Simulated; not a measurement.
# As2Cl2K2, PBE with spin-orbit coupling: a self-consistent calculation at fixed positions

Program: an electronic-structure code (development build), plane waves with its own PAW datasets. The cell is a known structure type with other elements put in, at an estimated volume. It was generated, and needn't be a real material.

## Input

Lengths are in Å, energies in eV and positions fractional. Keys for the starting density, mixing and convergence are left out.

```yaml
crystal:
  lattice:
    - [2.258139, 3.911212, 0.0]
    - [-2.258139, 3.911212, 0.0]
    - [0.0, 0.0, 9.998756]
  atoms:
    - { symbol: As, position: [0.3333, 0.3334, 0.25] }
    - { symbol: As, position: [0.6666, 0.6667, 0.75] }
    - { symbol: Cl, position: [0.3333, 0.3334, 0.75] }
    - { symbol: Cl, position: [0.6666, 0.6667, 0.25] }
    - { symbol: K, position: [0.0, 0.0, 0.0] }
    - { symbol: K, position: [0.0, 0.0, 0.5] }
kpoints:
  mp_grid: { grid: [5, 5, 2], shift: [0.0, 0.0, 0.0] }
magnetization:
  noncollinear: true
  spin_orbit: true
scf:
  occupations: { method: cold, width: 0.032 }
hamiltonian:
  pseudopotentials: { kind: paw_fr }
  xc: pbe
basis:
  ecutwfc: 420
```

## Result

- Free energy: -14948.0452 eV per cell, -2491.3409 eV per atom (its zero depends on the PAW datasets)
- Energy extrapolated to zero smearing: -14948.0458 eV per cell
- Valence electrons: 62
- k-points at the start of the run: 18
- Spin: spinor wavefunctions, with every site's spin moment under 0.01 μB

Electrons near each atom are the smooth valence density's integral over a sphere (radii in Å: As 1.40, Cl 1.28, K 1.40). The spheres may overlap, only waves up to 11 Å⁻¹ are summed, and the values aren't ionic charges.

| Atom | Electrons |
|---|---|
| As 1 | 13.77 |
| As 2 | 13.77 |
| Cl 3 | 6.18 |
| Cl 4 | 6.18 |
| K 5 | 7.81 |
| K 6 | 7.81 |

Long-wave Fourier components of the smooth valence density, as its integral over the cell times exp(-iG·r), in electrons:

| h k l | d, Å | Re | Im |
|---|---|---|---|
| 0 0 2 | 4.999 | -22.3 | 0.00 |
| 1 1 0 | 3.911 | -4.13 | 0.00 |
| 0 1 0 | 3.911 | -4.14 | 0.01 |
| 1 0 0 | 3.911 | -4.14 | -0.01 |
| 1 1 1 | 3.643 | 12.0 | 0.00 |
| 1 1 -1 | 3.643 | -12.0 | 0.00 |
| 0 1 1 | 3.643 | -12.0 | 0.00 |
| 0 1 -1 | 3.643 | 12.0 | 0.00 |
| 1 0 1 | 3.643 | -12.0 | 0.00 |
| 1 0 -1 | 3.643 | 12.0 | 0.00 |
| 1 1 2 | 3.080 | 24.1 | 0.00 |
| 1 1 -2 | 3.080 | 24.1 | 0.00 |
| 0 1 2 | 3.080 | 24.1 | 0.00 |
| 0 1 -2 | 3.080 | 24.1 | 0.00 |

A later search on this cell and these settings reached a state 16 meV per atom lower, so the state above isn't the ground state.
